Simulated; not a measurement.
# Ni2P2W, PBE: a self-consistent calculation at fixed positions

Program: an electronic-structure code (development build), plane waves with its own PAW datasets. The cell is a known structure type with other elements put in, then strained and with its atoms displaced. It was generated, and needn't be a real material.

## Input

Lengths are in Å, energies in eV and positions fractional. Keys for the starting density, mixing and convergence are left out.

```yaml
crystal:
  lattice:
    - [-0.001513, 3.655486, 0.00073]
    - [3.666063, -0.001513, -0.002153]
    - [1.834896, 1.826097, -4.472423]
  atoms:
    - { symbol: Ni, position: [0.649716, 0.239159, 0.583455] }
    - { symbol: Ni, position: [0.240644, 0.813603, 0.500801] }
    - { symbol: P, position: [0.443307, 0.361446, 0.199297] }
    - { symbol: P, position: [0.672674, 0.640413, 0.759747] }
    - { symbol: W, position: [0.016231, 0.023594, 0.946476] }
kpoints:
  mp_grid: { grid: [5, 5, 4], shift: [0.5, 0.0, 0.0] }
magnetization:
  spin_polarized: false
scf:
  occupations: { method: fermi_dirac }
  lower_state_search: "off"
hamiltonian:
  pseudopotentials: { kind: paw }
  xc: pbe
basis:
  ecutwfc: 420
```

## Result

- Free energy: -23573.2869 eV per cell, -4714.6574 eV per atom (its zero depends on the PAW datasets)
- Energy extrapolated to zero smearing: -23573.2231 eV per cell
- Valence electrons: 60
- k-points at the start of the run: 51
- Spin: not polarised

Electrons near each atom are the smooth valence density's integral over a sphere (radii in Å: Ni 1.38, P 1.39, W 1.40). The spheres may overlap, only waves up to 11 Å⁻¹ are summed, and the values aren't ionic charges.

| Atom | Electrons |
|---|---|
| Ni 1 | 18.84 |
| Ni 2 | 18.72 |
| P 3 | 5.61 |
| P 4 | 6.47 |
| W 5 | 12.56 |

Long-wave Fourier components of the smooth valence density, as its integral over the cell times exp(-iG·r), in electrons:

| h k l | d, Å | Re | Im |
|---|---|---|---|
| 0 0 1 | 4.472 | -18.5 | 11.5 |
| 0 1 1 | 3.393 | 4.93 | 0.76 |
| 0 1 0 | 3.391 | 12.0 | -2.34 |
| 1 0 0 | 3.384 | -2.48 | -2.36 |
| 1 0 1 | 3.383 | 5.37 | 2.89 |
| 1 -1 0 | 2.590 | -13.6 | -13.0 |
| 1 1 1 | 2.587 | -15.9 | 2.06 |
| 0 1 2 | 2.314 | -0.29 | 6.97 |
| 0 1 -1 | 2.312 | -5.64 | -3.65 |
| 1 0 -1 | 2.311 | 15.2 | 4.48 |
| 1 0 2 | 2.310 | 10.3 | 1.71 |
| 1 -1 -1 | 2.242 | 20.6 | 13.7 |
| 1 1 2 | 2.240 | 26.5 | -5.95 |
| 1 -1 1 | 2.240 | 26.3 | 7.33 |

This state isn't known to be the ground state.
